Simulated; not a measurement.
# MgBr2, PBE: a self-consistent calculation at fixed positions

Program: an electronic-structure code (development build), plane waves with its own PAW datasets. The cell is a known structure type with other elements put in, at an estimated volume. It was generated, and needn't be a real material.

## Input

Lengths are in Å, energies in eV and positions fractional. Keys for the starting density, mixing and convergence are left out.

```yaml
crystal:
  lattice:
    - [3.9873, 0.0, 0.0]
    - [-1.99365, 3.453104, 0.0]
    - [0.0, -2.302066, 6.350518]
  atoms:
    - { symbol: Mg, position: [0.0, 0.0, 0.0] }
    - { symbol: Br, position: [0.25, 0.5, 0.75] }
    - { symbol: Br, position: [0.75, 0.5, 0.25] }
kpoints:
  mp_grid: { grid: [5, 6, 3], shift: [0.5, 0.5, 0.0] }
magnetization:
  spin_polarized: false
scf:
  occupations: { method: fermi_dirac }
  lower_state_search: "off"
hamiltonian:
  pseudopotentials: { kind: paw }
  xc: pbe
basis:
  ecutwfc: 420
```

## Result

- Free energy: -7494.5611 eV per cell, -2498.1870 eV per atom (its zero depends on the PAW datasets)
- Energy extrapolated to zero smearing: -7494.5611 eV per cell
- Valence electrons: 24
- k-points at the start of the run: 45
- Spin: not polarised

Electrons near each atom are the smooth valence density's integral over a sphere (radii in Å: Mg 1.40, Br 1.40). The spheres may overlap, only waves up to 11 Å⁻¹ are summed, and the values aren't ionic charges.

| Atom | Electrons |
|---|---|
| Mg 1 | 8.71 |
| Br 2 | 6.08 |
| Br 3 | 6.08 |

Long-wave Fourier components of the smooth valence density, as the integral over the cell of the density times exp(-iG·r), in electrons:

| h k l | d, Å | Re | Im |
|---|---|---|---|
| 0 0 1 | 6.351 | 8.84 | 0.00 |
| 0 1 -1 | 3.398 | 7.33 | 0.00 |
| 1 0 0 | 3.398 | 7.33 | 0.00 |
| 1 -1 0 | 3.398 | 7.33 | 0.00 |
| 0 1 0 | 3.246 | 0.66 | 0.00 |
| 1 0 -1 | 3.246 | 0.66 | 0.00 |
| 1 -1 1 | 3.246 | 0.66 | 0.00 |
| 0 0 2 | 3.175 | 0.88 | 0.00 |
| 0 1 -2 | 2.796 | 11.8 | 0.00 |
| 1 0 1 | 2.796 | 11.8 | 0.00 |
| 1 -1 -1 | 2.796 | 11.8 | 0.00 |
| 0 1 1 | 2.559 | 6.44 | 0.00 |
| 1 0 -2 | 2.559 | 6.44 | 0.00 |
| 1 -1 2 | 2.559 | 6.44 | 0.00 |

This state isn't known to be the ground state.
